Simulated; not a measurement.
# V4O6, r2SCAN +U: a self-consistent calculation at fixed positions

Program: an electronic-structure code (development build), plane waves with its own PAW datasets. The cell is strained, with displaced atoms. It was generated, and needn't be a real material.

## Input

Lengths are in Å, energies in eV and positions fractional. Keys for the starting density, mixing and convergence are left out.

```yaml
crystal:
  lattice:
    - [5.36379467, 0.0212821, -0.01945078]
    - [3.18355587, 4.34084234, 0.0441668]
    - [3.15817583, 1.67087733, 4.11858089]
  atoms:
    - { symbol: V, position: [0.11367926, 0.09068011, 0.09751331] }
    - { symbol: V, position: [0.41646389, 0.39985233, 0.39348557] }
    - { symbol: V, position: [0.89345506, 0.90805719, 0.897126] }
    - { symbol: V, position: [0.59428299, 0.6084987, 0.59893611] }
    - { symbol: O, position: [0.68947639, 0.80354346, 0.26426591] }
    - { symbol: O, position: [0.25148934, 0.70495516, 0.79697777] }
    - { symbol: O, position: [0.81313278, 0.24251125, 0.70277637] }
    - { symbol: O, position: [0.29895575, 0.21753145, 0.73142291] }
    - { symbol: O, position: [0.73798894, 0.3090752, 0.20544647] }
    - { symbol: O, position: [0.21711596, 0.73355974, 0.30533734] }
kpoints:
  mp_grid: { grid: [5, 5, 5], shift: [0.0, 0.0, 0.5] }
magnetization:
  spin_polarized: true
scf:
  occupations: { method: fermi_dirac }
hamiltonian:
  pseudopotentials: { kind: paw }
  xc: r2scan
  hubbard:
    projectors: atomic
    sites: [{ species: V, l: d, u_eff: 1.72 }]
    double_counting: amf
basis:
  ecutwfc: 500
```

## Result

- Free energy: -15048.1002 eV per cell, -1504.8100 eV per atom (its zero depends on the PAW datasets)
- Energy extrapolated to zero smearing: -15048.0502 eV per cell
- Valence electrons: 88
- k-points at the start of the run: 63
- Spin: collinear
- Total spin moment of the cell: about 0.4 μB

Electrons near each atom are the smooth valence density's integral over a sphere (radii in Å: V 1.40, O 0.95). The spheres may overlap, only waves up to 11 Å⁻¹ are summed, and the values aren't ionic charges. The spin moments are the program's own, from other spheres that don't overlap.

| Atom | Electrons | Spin moment, μB |
|---|---|---|
| V 1 | 16.93 | 0.78 |
| V 2 | 19.43 | 0.28 |
| V 3 | 17.86 | -0.46 |
| V 4 | 18.13 | -0.43 |
| O 5 | 6.63 | 0.05 |
| O 6 | 6.67 | 0.05 |
| O 7 | 6.80 | 0.04 |
| O 8 | 6.64 | -0.04 |
| O 9 | 6.81 | -0.04 |
| O 10 | 6.89 | -0.04 |

Long-wave Fourier components of the smooth valence density, as the integral over the cell of the density times exp(-iG·r), in electrons:

| h k l | d, Å | Re | Im |
|---|---|---|---|
| 1 1 1 | 4.601 | -0.28 | -0.25 |
| 0 0 1 | 4.108 | -1.22 | -0.04 |
| 1 0 0 | 4.046 | -2.40 | -0.22 |
| 0 1 0 | 3.996 | 0.10 | 0.42 |
| 0 1 1 | 3.651 | 20.7 | 0.63 |
| 1 1 0 | 3.616 | 21.2 | -0.48 |
| 1 0 1 | 3.565 | 20.5 | 1.80 |
| 1 1 2 | 2.707 | -32.7 | 0.71 |
| 1 2 1 | 2.663 | -31.8 | 2.16 |
| 2 1 1 | 2.658 | -31.7 | 2.17 |
| 1 0 -1 | 2.485 | 20.9 | -2.33 |
| 0 1 -1 | 2.434 | 20.3 | -1.26 |
| 1 -1 0 | 2.419 | 20.3 | 0.87 |
| 1 2 2 | 2.335 | 1.10 | -1.02 |

This state isn't known to be the ground state.
